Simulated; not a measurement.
# Fe2Ti2O6, PBE: a self-consistent calculation at fixed positions

Program: an electronic-structure code (development build), plane waves with its own PAW datasets. The cell is a slab in vacuum. It was generated, and needn't be a real material.

## Input

Lengths are in Å, energies in eV and positions fractional. Keys for the starting density, mixing and convergence are left out.

```yaml
crystal:
  lattice:
    - [7.937309, 0.0, 0.0]
    - [0.604449, -5.569186, 0.0]
    - [0.0, 0.0, 13.932921]
  atoms:
    - { symbol: Fe, position: [0.790291, 0.307367, 0.169877] }
    - { symbol: Fe, position: [0.100307, 0.833595, 0.138082] }
    - { symbol: Ti, position: [0.571604, 0.908833, 0.159504] }
    - { symbol: Ti, position: [0.307934, 0.270281, 0.16957] }
    - { symbol: O, position: [0.685688, 0.02389, 0.061085] }
    - { symbol: O, position: [0.340266, 0.381446, 0.023065] }
    - { symbol: O, position: [0.000124, 0.735363, 0.041307] }
    - { symbol: O, position: [0.650059, 0.574806, 0.097109] }
    - { symbol: O, position: [0.039189, 0.209173, 0.117209] }
    - { symbol: O, position: [0.344105, 0.982127, 0.105937] }
kpoints:
  mp_grid: { grid: [3, 3, 1], shift: [0.5, 0.0, 0.0] }
magnetization:
  spin_polarized: false
scf:
  occupations: { method: fermi_dirac }
  lower_state_search: "off"
hamiltonian:
  pseudopotentials: { kind: paw }
  xc: pbe
basis:
  ecutwfc: 420
```

## Result

- Free energy: -17350.4839 eV per cell, -1735.0484 eV per atom (its zero depends on the PAW datasets)
- Energy extrapolated to zero smearing: -17350.1851 eV per cell
- Valence electrons: 92
- k-points at the start of the run: 5
- Spin: not polarised

Electrons near each atom are the smooth valence density's integral over a sphere (radii in Å: Fe 1.40, Ti 1.40, O 0.95). The spheres may overlap, only waves up to 11 Å⁻¹ are summed, and the values aren't ionic charges.

| Atom | Electrons |
|---|---|
| Fe 1 | 15.06 |
| Fe 2 | 15.83 |
| Ti 3 | 11.39 |
| Ti 4 | 10.98 |
| O 5 | 5.46 |
| O 6 | 5.25 |
| O 7 | 5.40 |
| O 8 | 5.39 |
| O 9 | 5.40 |
| O 10 | 5.62 |

Long-wave Fourier components of the smooth valence density, as its integral over the cell times exp(-iG·r), in electrons:

| h k l | d, Å | Re | Im |
|---|---|---|---|
| 0 0 1 | 13.933 | 60.9 | -60.8 |
| 1 0 0 | 7.891 | 1.65 | -0.67 |
| 0 0 2 | 6.966 | -1.45 | -70.5 |
| 1 0 1 | 6.866 | 3.05 | -3.01 |
| 1 0 -1 | 6.866 | 0.38 | -0.81 |
| 0 1 0 | 5.569 | 12.0 | -6.95 |
| 1 0 2 | 5.223 | 0.78 | -6.27 |
| 1 0 -2 | 5.223 | 0.70 | -0.62 |
| 0 1 1 | 5.171 | 0.25 | -10.6 |
| 0 1 -1 | 5.171 | 15.2 | 8.61 |
| 1 1 0 | 4.801 | 1.78 | 1.41 |
| 0 0 3 | 4.644 | -39.6 | -32.1 |
| 1 1 1 | 4.539 | -4.58 | 1.75 |
| 1 1 -1 | 4.539 | 5.68 | 6.91 |

This state isn't known to be the ground state.
